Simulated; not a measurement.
# P2K4Be, a composed functional: a self-consistent calculation at fixed positions

Program: an electronic-structure code (development build), plane waves with its own PAW datasets. The cell is a slab in vacuum. It was generated, and needn't be a real material.

## Input

Lengths are in Å, energies in eV and positions fractional. Keys for the starting density, mixing and convergence are left out.

```yaml
crystal:
  lattice:
    - [5.592223, 0.0, 0.0]
    - [-0.175168, 10.584303, 0.0]
    - [0.0, 0.0, 20.12911946]
  atoms:
    - { symbol: P, position: [0.789291, 0.041696, 0.53753274] }
    - { symbol: P, position: [0.799064, 0.738547, 0.42227381] }
    - { symbol: K, position: [0.298179, 0.875742, 0.57684816] }
    - { symbol: K, position: [0.798317, 0.624847, 0.57772619] }
    - { symbol: K, position: [0.307906, 0.553935, 0.45159013] }
    - { symbol: K, position: [0.297245, 0.21994, 0.51528266] }
    - { symbol: Be, position: [0.796682, 0.8867, 0.48589475] }
kpoints:
  mp_grid: { grid: [3, 2, 1], shift: [0.0, 0.5, 0.0] }
magnetization:
  spin_polarized: false
scf:
  occupations: { method: gaussian, width: 0.0459 }
  lower_state_search: "off"
hamiltonian:
  pseudopotentials: { kind: paw }
  xc: { exchange: b88, correlation: lyp }
efield:
  axis: 3
  dipole_correction: true
basis:
  ecutwfc: 420
```

## Result

- Free energy: -7786.5979 eV per cell, -1112.3711 eV per atom (its zero depends on the PAW datasets)
- Energy extrapolated to zero smearing: -7786.5890 eV per cell
- Valence electrons: 48
- k-points at the start of the run: 3
- Spin: not polarised

Electrons near each atom are the smooth valence density's integral over a sphere (radii in Å: P 1.39, K 1.40, Be 1.31). The spheres may overlap, only waves up to 11 Å⁻¹ are summed, and the values aren't ionic charges.

| Atom | Electrons |
|---|---|
| P 1 | 4.39 |
| P 2 | 4.25 |
| K 3 | 7.82 |
| K 4 | 7.82 |
| K 5 | 7.81 |
| K 6 | 7.80 |
| Be 7 | 2.17 |

Long-wave Fourier components of the smooth valence density, as its integral over the cell times exp(-iG·r), in electrons:

| h k l | d, Å | Re | Im |
|---|---|---|---|
| 0 0 1 | 20.129 | -43.9 | 4.99 |
| 0 1 0 | 10.584 | -0.34 | 11.2 |
| 0 0 2 | 10.065 | 33.1 | -8.48 |
| 0 1 1 | 9.368 | -0.86 | -5.46 |
| 0 1 -1 | 9.368 | 1.16 | -12.6 |
| 0 1 2 | 7.293 | 1.91 | -3.11 |
| 0 1 -2 | 7.293 | -1.20 | 9.92 |
| 0 0 3 | 6.710 | -19.1 | 9.62 |
| 0 1 3 | 5.667 | -2.35 | 12.0 |
| 0 1 -3 | 5.667 | 0.27 | -4.82 |
| 1 0 0 | 5.591 | -1.99 | -4.32 |
| 1 0 1 | 5.388 | 1.63 | 4.85 |
| 1 0 -1 | 5.388 | 2.48 | 4.44 |
| 0 2 0 | 5.292 | -1.06 | -8.50 |

This state isn't known to be the ground state.
